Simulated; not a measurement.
# K15CsO4Br8, a composed functional: a self-consistent calculation at fixed positions

Program: an electronic-structure code (development build), plane waves with its own PAW datasets. The cell is a crystal's, with a point defect. It was generated, and needn't be a real material.

## Input

Lengths are in Å, energies in eV and positions fractional. Keys for the starting density, mixing and convergence are left out.

```yaml
crystal:
  lattice:
    - [2.601569, 2.402406, 7.90982]
    - [10.128504, 0.185303, 0.028787]
    - [5.249555, 10.127432, -0.175648]
  atoms:
    - { symbol: K, position: [0.010772, 0.350232, 0.262796] }
    - { symbol: K, position: [0.996318, 0.860112, 0.252236] }
    - { symbol: K, position: [0.017627, 0.142625, 0.717633] }
    - { symbol: K, position: [0.00594, 0.636855, 0.751247] }
    - { symbol: Cs, position: [0.998844, 0.262398, 0.995742] }
    - { symbol: K, position: [0.99761, 0.763763, 0.009244] }
    - { symbol: K, position: [0.966101, 0.999926, 0.505834] }
    - { symbol: K, position: [0.013079, 0.511181, 0.479624] }
    - { symbol: K, position: [0.336097, 0.455008, 0.919211] }
    - { symbol: K, position: [0.306738, 0.950337, 0.936485] }
    - { symbol: K, position: [0.304697, 0.212665, 0.41639] }
    - { symbol: K, position: [0.337194, 0.682833, 0.428363] }
    - { symbol: K, position: [0.646283, 0.297943, 0.563749] }
    - { symbol: K, position: [0.667375, 0.790552, 0.579373] }
    - { symbol: K, position: [0.678425, 0.035072, 0.088845] }
    - { symbol: K, position: [0.684582, 0.551822, 0.06691] }
    - { symbol: O, position: [0.990354, 0.991331, 0.016807] }
    - { symbol: O, position: [0.984129, 0.494791, 0.016561] }
    - { symbol: O, position: [0.011185, 0.2663, 0.503528] }
    - { symbol: O, position: [0.986317, 0.749416, 0.496076] }
    - { symbol: Br, position: [0.717149, 0.141554, 0.341378] }
    - { symbol: Br, position: [0.694526, 0.664771, 0.309936] }
    - { symbol: Br, position: [0.710656, 0.444396, 0.814419] }
    - { symbol: Br, position: [0.704041, 0.945244, 0.802344] }
    - { symbol: Br, position: [0.300246, 0.10027, 0.16205] }
    - { symbol: Br, position: [0.297706, 0.623138, 0.169235] }
    - { symbol: Br, position: [0.297214, 0.347753, 0.678607] }
    - { symbol: Br, position: [0.264371, 0.852082, 0.673666] }
kpoints:
  mp_grid: { grid: [3, 2, 2], shift: [0.5, 0.5, 0.5] }
magnetization:
  spin_polarized: false
scf:
  occupations: { method: fermi_dirac }
  lower_state_search: "off"
hamiltonian:
  pseudopotentials: { kind: paw }
  xc: { exchange: r2scan, correlation: pbesol }
basis:
  ecutwfc: 500
```

## Result

- Free energy: -53588.9673 eV per cell, -1913.8917 eV per atom (its zero depends on the PAW datasets)
- Energy extrapolated to zero smearing: -53588.9668 eV per cell
- Valence electrons: 224
- k-points at the start of the run: 6
- Spin: not polarised

Electrons near each atom are the smooth valence density's integral over a sphere (radii in Å: K 1.40, Cs 1.40, O 0.95, Br 1.40). The spheres may overlap, only waves up to 11 Å⁻¹ are summed, and the values aren't ionic charges.

| Atom | Electrons |
|---|---|
| K 1 | 7.94 |
| K 2 | 7.99 |
| K 3 | 8.03 |
| K 4 | 7.90 |
| Cs 5 | 6.83 |
| K 6 | 7.96 |
| K 7 | 7.92 |
| K 8 | 7.98 |
| K 9 | 7.85 |
| K 10 | 7.88 |
| K 11 | 7.91 |
| K 12 | 7.87 |
| K 13 | 7.87 |
| K 14 | 7.87 |
| K 15 | 7.89 |
| K 16 | 7.91 |
| O 17 | 5.69 |
| O 18 | 5.67 |
| O 19 | 5.71 |
| O 20 | 5.65 |
| Br 21 | 6.17 |
| Br 22 | 6.16 |
| Br 23 | 6.16 |
| Br 24 | 6.14 |
| Br 25 | 6.16 |
| Br 26 | 6.17 |
| Br 27 | 6.18 |
| Br 28 | 6.15 |

Long-wave Fourier components of the smooth valence density, as its integral over the cell times exp(-iG·r), in electrons:

| h k l | d, Å | Re | Im |
|---|---|---|---|
| 0 0 1 | 9.667 | -3.29 | -2.50 |
| 0 1 0 | 8.791 | -0.41 | 2.50 |
| 0 1 1 | 8.454 | 2.04 | 2.60 |
| 1 0 0 | 7.946 | 46.0 | -0.10 |
| 1 1 1 | 7.399 | 0.35 | -2.27 |
| 1 0 1 | 7.146 | -0.05 | -2.77 |
| 1 1 0 | 6.433 | -1.16 | 3.16 |
| 0 1 -1 | 5.481 | -0.55 | 5.14 |
| 1 -1 0 | 5.473 | 5.52 | 1.47 |
| 1 0 -1 | 5.464 | -2.71 | 1.15 |
| 1 1 2 | 5.442 | 1.12 | -0.46 |
| 0 1 2 | 5.238 | 0.94 | -7.61 |
| 1 -1 -1 | 4.915 | -4.41 | -8.68 |
| 0 0 2 | 4.833 | 30.0 | -5.00 |

This state isn't known to be the ground state.
